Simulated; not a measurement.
# I8, r2SCAN: a self-consistent calculation at fixed positions

Program: an electronic-structure code (development build), plane waves with its own PAW datasets. The cell is strained, with displaced atoms. It was generated, and needn't be a real material.

## Input

Lengths are in Å, energies in eV and positions fractional. Keys for the starting density, mixing and convergence are left out.

```yaml
crystal:
  lattice:
    - [3.771894, 7.132447, 0.164813]
    - [3.679684, -2.33058, -0.100845]
    - [3.820068, 2.123429, -9.949918]
  atoms:
    - { symbol: I, position: [0.153267, 0.013812, 0.858737] }
    - { symbol: I, position: [0.651943, 0.48208, 0.881474] }
    - { symbol: I, position: [0.461503, 0.180575, 0.380146] }
    - { symbol: I, position: [0.004215, 0.581824, 0.390878] }
    - { symbol: I, position: [0.347085, 0.50216, 0.125448] }
    - { symbol: I, position: [0.872513, 0.051112, 0.098805] }
    - { symbol: I, position: [0.049908, 0.381457, 0.604836] }
    - { symbol: I, position: [0.511311, 0.862627, 0.618192] }
kpoints:
  mp_grid: { grid: [3, 4, 2], shift: [0.0, 0.5, 0.5] }
magnetization:
  spin_polarized: false
scf:
  occupations: { method: fermi_dirac, width: 0.0948 }
  lower_state_search: "off"
hamiltonian:
  pseudopotentials: { kind: paw }
  xc: r2scan
basis:
  ecutwfc: 500
```

## Result

- Free energy: -60223.1630 eV per cell, -7527.8954 eV per atom (its zero depends on the PAW datasets)
- Energy extrapolated to zero smearing: -60223.1546 eV per cell
- Valence electrons: 136
- k-points at the start of the run: 12
- Spin: not polarised

Electrons near each atom are the smooth valence density's integral over a sphere (radii in Å: I 1.40). The spheres may overlap, only waves up to 11 Å⁻¹ are summed, and the values aren't ionic charges.

| Atom | Electrons |
|---|---|
| I 1 | 14.94 |
| I 2 | 14.94 |
| I 3 | 14.97 |
| I 4 | 15.13 |
| I 5 | 14.91 |
| I 6 | 14.96 |
| I 7 | 15.13 |
| I 8 | 14.97 |

Long-wave Fourier components of the smooth valence density, as its integral over the cell times exp(-iG·r), in electrons:

| h k l | d, Å | Re | Im |
|---|---|---|---|
| 0 0 1 | 9.969 | -2.27 | 2.15 |
| 1 0 0 | 7.554 | 1.45 | -9.33 |
| 1 0 1 | 7.362 | -1.55 | 7.16 |
| 1 0 -1 | 5.218 | 1.97 | 6.83 |
| 1 0 2 | 5.032 | 3.34 | 4.86 |
| 0 0 2 | 4.984 | 11.0 | 0.60 |
| 0 1 1 | 4.279 | -0.08 | 4.81 |
| 0 1 0 | 4.203 | -7.25 | -10.5 |
| 2 0 1 | 4.020 | -2.03 | 1.89 |
| 1 -1 0 | 3.947 | -0.51 | 3.78 |
| 2 0 0 | 3.777 | 31.2 | -3.07 |
| 1 -1 -1 | 3.744 | 34.3 | -2.10 |
| 0 1 2 | 3.707 | 2.20 | -5.24 |
| 1 1 1 | 3.702 | 92.2 | -4.80 |

This state isn't known to be the ground state.
